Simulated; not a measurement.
# RhHo, r2SCAN: a self-consistent calculation at fixed positions

Program: an electronic-structure code (development build), plane waves with its own PAW datasets. The cell matches entry 1523385 of the Crystallography Open Database, at 1.041 times its volume per atom.

## Input

Lengths are in Å, energies in eV and positions fractional. Keys for the starting density, mixing and convergence are left out.

```yaml
crystal:
  lattice:
    - [3.42253871, 0.0, 0.0]
    - [0.0, 3.42253871, 0.0]
    - [0.0, 0.0, 3.42253871]
  atoms:
    - { symbol: Rh, position: [0.5, 0.5, 0.5] }
    - { symbol: Ho, position: [0.0, 0.0, 0.0] }
kpoints:
  mp_grid: { grid: [5, 5, 5], shift: [0.5, 0.5, 0.5] }
magnetization:
  spin_polarized: true
scf:
  occupations: { method: fermi_dirac }
hamiltonian:
  pseudopotentials: { kind: paw }
  xc: r2scan
basis:
  ecutwfc: 500
```

## Result

- Free energy: -17748.9122 eV per cell, -8874.4561 eV per atom (its zero depends on the PAW datasets)
- Energy extrapolated to zero smearing: -17748.8709 eV per cell
- Valence electrons: 38
- k-points at the start of the run: 63 (the crystal's symmetry wasn't imposed)
- Spin: collinear
- Total spin moment of the cell: about 4.0 μB

Electrons near each atom are the smooth valence density's integral over a sphere (radii in Å: Rh 1.40, Ho 1.40). The spheres may overlap, only waves up to 11 Å⁻¹ are summed, and the values aren't ionic charges. The spin moments are the program's own, from other spheres that don't overlap.

| Atom | Electrons | Spin moment, μB |
|---|---|---|
| Rh 1 | 16.23 | -0.16 |
| Ho 2 | 18.88 | 4.03 |

Long-wave Fourier components of the smooth valence density, as its integral over the cell times exp(-iG·r), in electrons:

| h k l | d, Å | Re | Im |
|---|---|---|---|
| 0 0 1 | 3.422 | 2.69 | 0.00 |
| 0 1 0 | 3.422 | 2.69 | 0.00 |
| 1 0 0 | 3.422 | 2.69 | 0.00 |
| 0 1 1 | 2.420 | 19.9 | 0.00 |
| 0 1 -1 | 2.420 | 19.9 | 0.00 |
| 1 0 1 | 2.420 | 19.9 | 0.00 |
| 1 0 -1 | 2.420 | 19.9 | 0.00 |
| 1 1 0 | 2.420 | 19.9 | 0.00 |
| 1 -1 0 | 2.420 | 19.9 | 0.00 |
| 1 1 1 | 1.976 | 2.69 | 0.00 |
| 1 1 -1 | 1.976 | 2.68 | 0.00 |
| 1 -1 1 | 1.976 | 2.68 | 0.00 |
| 1 -1 -1 | 1.976 | 2.68 | 0.00 |
| 0 0 2 | 1.711 | 12.5 | 0.00 |

This state isn't known to be the ground state. An open f shell has many self-consistent states, and a run often ends in a higher one.
